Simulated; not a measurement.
# Lu2H6B6, PBE: a self-consistent calculation at fixed positions

Program: an electronic-structure code (development build), plane waves with its own PAW datasets. The cell is disordered. It was generated, and needn't be a real material.

## Input

Lengths are in Å, energies in eV and positions fractional. Keys for the starting density, mixing and convergence are left out.

```yaml
crystal:
  lattice:
    - [4.964521, 1.207653, 0.18209]
    - [0.534411, 4.636501, -0.118659]
    - [0.162476, -0.658256, 5.035498]
  atoms:
    - { symbol: Lu, position: [0.631248, 0.482199, 0.170599] }
    - { symbol: Lu, position: [0.04467, 0.787071, 0.925457] }
    - { symbol: H, position: [0.143398, 0.116866, 0.367816] }
    - { symbol: H, position: [0.172583, 0.301961, 0.71866] }
    - { symbol: H, position: [0.304585, 0.430783, 0.591193] }
    - { symbol: H, position: [0.216744, 0.729432, 0.396759] }
    - { symbol: H, position: [0.285443, 0.059962, 0.7863] }
    - { symbol: H, position: [0.995288, 0.269071, 0.864908] }
    - { symbol: B, position: [0.21027, 0.261639, 0.094231] }
    - { symbol: B, position: [0.87858, 0.966886, 0.451613] }
    - { symbol: B, position: [0.539827, 0.1598, 0.671846] }
    - { symbol: B, position: [0.802182, 0.368323, 0.644904] }
    - { symbol: B, position: [0.044206, 0.492248, 0.436101] }
    - { symbol: B, position: [0.496763, 0.740501, 0.660708] }
kpoints:
  mp_grid: { grid: [4, 4, 4], shift: [0.5, 0.5, 0.0] }
magnetization:
  spin_polarized: false
scf:
  occupations: { method: fermi_dirac }
  lower_state_search: "off"
hamiltonian:
  pseudopotentials: { kind: paw }
  xc: pbe
basis:
  ecutwfc: 420
```

## Result

- Free energy: -30485.1782 eV per cell, -2177.5127 eV per atom (its zero depends on the PAW datasets)
- Energy extrapolated to zero smearing: -30485.1163 eV per cell
- Valence electrons: 74
- k-points at the start of the run: 32
- Spin: not polarised

Electrons near each atom are the smooth valence density's integral over a sphere (radii in Å: Lu 1.40, H 0.66, B 1.15). The spheres may overlap, only waves up to 11 Å⁻¹ are summed, and the values aren't ionic charges.

| Atom | Electrons |
|---|---|
| Lu 1 | 23.02 |
| Lu 2 | 23.11 |
| H 3 | 0.59 |
| H 4 | 0.67 |
| H 5 | 0.70 |
| H 6 | 0.62 |
| H 7 | 0.71 |
| H 8 | 0.71 |
| B 9 | 2.76 |
| B 10 | 2.79 |
| B 11 | 2.77 |
| B 12 | 3.08 |
| B 13 | 2.96 |
| B 14 | 2.72 |

Long-wave Fourier components of the smooth valence density, as its integral over the cell times exp(-iG·r), in electrons:

| h k l | d, Å | Re | Im |
|---|---|---|---|
| 0 0 1 | 5.001 | 21.9 | -4.71 |
| 1 0 0 | 4.778 | 7.99 | 7.27 |
| 0 1 0 | 4.316 | -16.0 | 12.8 |
| 1 1 0 | 3.981 | 21.8 | 2.91 |
| 1 0 1 | 3.630 | 22.2 | 15.9 |
| 0 1 -1 | 3.590 | 4.16 | -4.38 |
| 1 0 -1 | 3.302 | -3.63 | -15.2 |
| 1 1 -1 | 3.245 | 28.4 | 14.7 |
| 0 1 1 | 3.019 | -12.0 | 29.2 |
| 1 1 1 | 2.998 | -2.39 | -1.05 |
| 1 -1 0 | 2.754 | 8.70 | -27.5 |
| 1 -1 1 | 2.600 | 1.24 | -30.4 |
| 0 0 2 | 2.501 | 0.64 | -1.58 |
| 2 1 0 | 2.499 | 9.55 | 27.7 |

This state isn't known to be the ground state.
